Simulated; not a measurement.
# CmAs, PBE: a self-consistent calculation at fixed positions

Program: an electronic-structure code (development build), plane waves with its own PAW datasets. The cell is strained, with displaced atoms. It was generated, and needn't be a real material.

## Input

Lengths are in Å, energies in eV and positions fractional. Keys for the starting density, mixing and convergence are left out.

```yaml
crystal:
  lattice:
    - [0.023375, 2.994803, 3.027105]
    - [2.987139, 0.066568, 2.983911]
    - [2.95873, 2.923201, 0.094977]
  atoms:
    - { symbol: Cm, position: [0.449932, 0.481494, 0.523286] }
    - { symbol: As, position: [0.965707, 0.992062, 0.070756] }
kpoints:
  mp_grid: { grid: [5, 5, 5], shift: [0.5, 0.0, 0.0] }
magnetization:
  spin_polarized: false
scf:
  occupations: { method: fermi_dirac }
  lower_state_search: "off"
hamiltonian:
  pseudopotentials: { kind: paw }
  xc: pbe
basis:
  ecutwfc: 420
```

## Result

- Free energy: -21048.2659 eV per cell, -10524.1330 eV per atom (its zero depends on the PAW datasets)
- Energy extrapolated to zero smearing: -21047.9273 eV per cell
- Valence electrons: 33
- k-points at the start of the run: 63
- Spin: not polarised

Electrons near each atom are the smooth valence density's integral over a sphere (radii in Å: Cm 1.40, As 1.40). The spheres may overlap, only waves up to 11 Å⁻¹ are summed, and the values aren't ionic charges.

| Atom | Electrons |
|---|---|
| Cm 1 | 15.47 |
| As 2 | 14.22 |

Long-wave Fourier components of the smooth valence density, as its integral over the cell times exp(-iG·r), in electrons:

| h k l | d, Å | Re | Im |
|---|---|---|---|
| 1 1 1 | 3.475 | 0.33 | -5.10 |
| 1 0 0 | 3.439 | 0.38 | -1.04 |
| 0 1 0 | 3.371 | 0.21 | -0.71 |
| 0 0 1 | 3.329 | -0.76 | -3.12 |
| 0 1 1 | 2.961 | 18.7 | -4.14 |
| 1 1 0 | 2.955 | 18.2 | 6.55 |
| 1 0 1 | 2.923 | 18.8 | -0.71 |
| 2 1 1 | 2.129 | 12.6 | 3.73 |
| 1 2 1 | 2.110 | 13.0 | 1.39 |
| 1 -1 0 | 2.083 | 13.1 | 2.38 |
| 1 1 2 | 2.078 | 11.8 | -3.51 |
| 1 0 -1 | 2.074 | 11.1 | 7.13 |
| 0 1 -1 | 2.031 | 11.8 | 4.89 |
| 2 2 1 | 1.813 | 2.95 | -2.46 |

This state isn't known to be the ground state.
